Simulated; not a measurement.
# Ge2PrHf2, a composed functional: a self-consistent calculation at fixed positions

Program: an electronic-structure code (development build), plane waves with its own PAW datasets. The cell is a known structure type with other elements put in, at an estimated volume. It was generated, and needn't be a real material.

## Input

Lengths are in Å, energies in eV and positions fractional. Keys for the starting density, mixing and convergence are left out.

```yaml
crystal:
  lattice:
    - [0.0, 4.293512, 0.0]
    - [4.293512, 0.0, 0.0]
    - [2.146756, 2.146756, -5.40442]
  atoms:
    - { symbol: Ge, position: [0.372, 0.372, 0.256] }
    - { symbol: Ge, position: [0.628, 0.628, 0.744] }
    - { symbol: Pr, position: [0.0, 0.0, 0.0] }
    - { symbol: Hf, position: [0.75, 0.25, 0.5] }
    - { symbol: Hf, position: [0.25, 0.75, 0.5] }
kpoints:
  mp_grid: { grid: [5, 5, 4], shift: [0.5, 0.5, 0.5] }
magnetization:
  spin_polarized: false
scf:
  occupations: { method: fermi_dirac, width: 0.0392 }
  lower_state_search: standard
hamiltonian:
  pseudopotentials: { kind: paw }
  xc: { exchange: r2scan, correlation: pbe }
basis:
  ecutwfc: 500
```

## Result

- Free energy: -47014.3119 eV per cell, -9402.8624 eV per atom (its zero depends on the PAW datasets)
- Energy extrapolated to zero smearing: -47014.2879 eV per cell
- Valence electrons: 93
- k-points at the start of the run: 50 (the crystal's symmetry wasn't imposed)
- Spin: not polarised

Electrons near each atom are the smooth valence density's integral over a sphere (radii in Å: Ge 1.40, Pr 1.40, Hf 1.40). The spheres may overlap, only waves up to 11 Å⁻¹ are summed, and the values aren't ionic charges.

| Atom | Electrons |
|---|---|
| Ge 1 | 13.57 |
| Ge 2 | 13.57 |
| Pr 3 | 10.37 |
| Hf 4 | 24.41 |
| Hf 5 | 24.41 |

Long-wave Fourier components of the smooth valence density, as its integral over the cell times exp(-iG·r), in electrons:

| h k l | d, Å | Re | Im |
|---|---|---|---|
| 0 0 1 | 5.404 | -36.6 | 0.00 |
| 0 1 0 | 3.990 | -7.79 | 0.00 |
| 0 1 1 | 3.990 | -7.79 | 0.00 |
| 1 0 0 | 3.990 | -7.77 | 0.00 |
| 1 0 1 | 3.990 | -7.77 | 0.00 |
| 1 1 1 | 3.036 | -9.79 | 0.00 |
| 1 -1 0 | 3.036 | -9.79 | 0.00 |
| 0 1 2 | 2.760 | 18.7 | 0.00 |
| 0 1 -1 | 2.760 | 18.7 | 0.00 |
| 1 0 2 | 2.760 | 18.7 | 0.00 |
| 1 0 -1 | 2.760 | 18.7 | 0.00 |
| 0 0 2 | 2.702 | 18.7 | 0.00 |
| 1 1 0 | 2.647 | 35.6 | 0.00 |
| 1 1 2 | 2.647 | 35.6 | 0.00 |

This state isn't known to be the ground state.
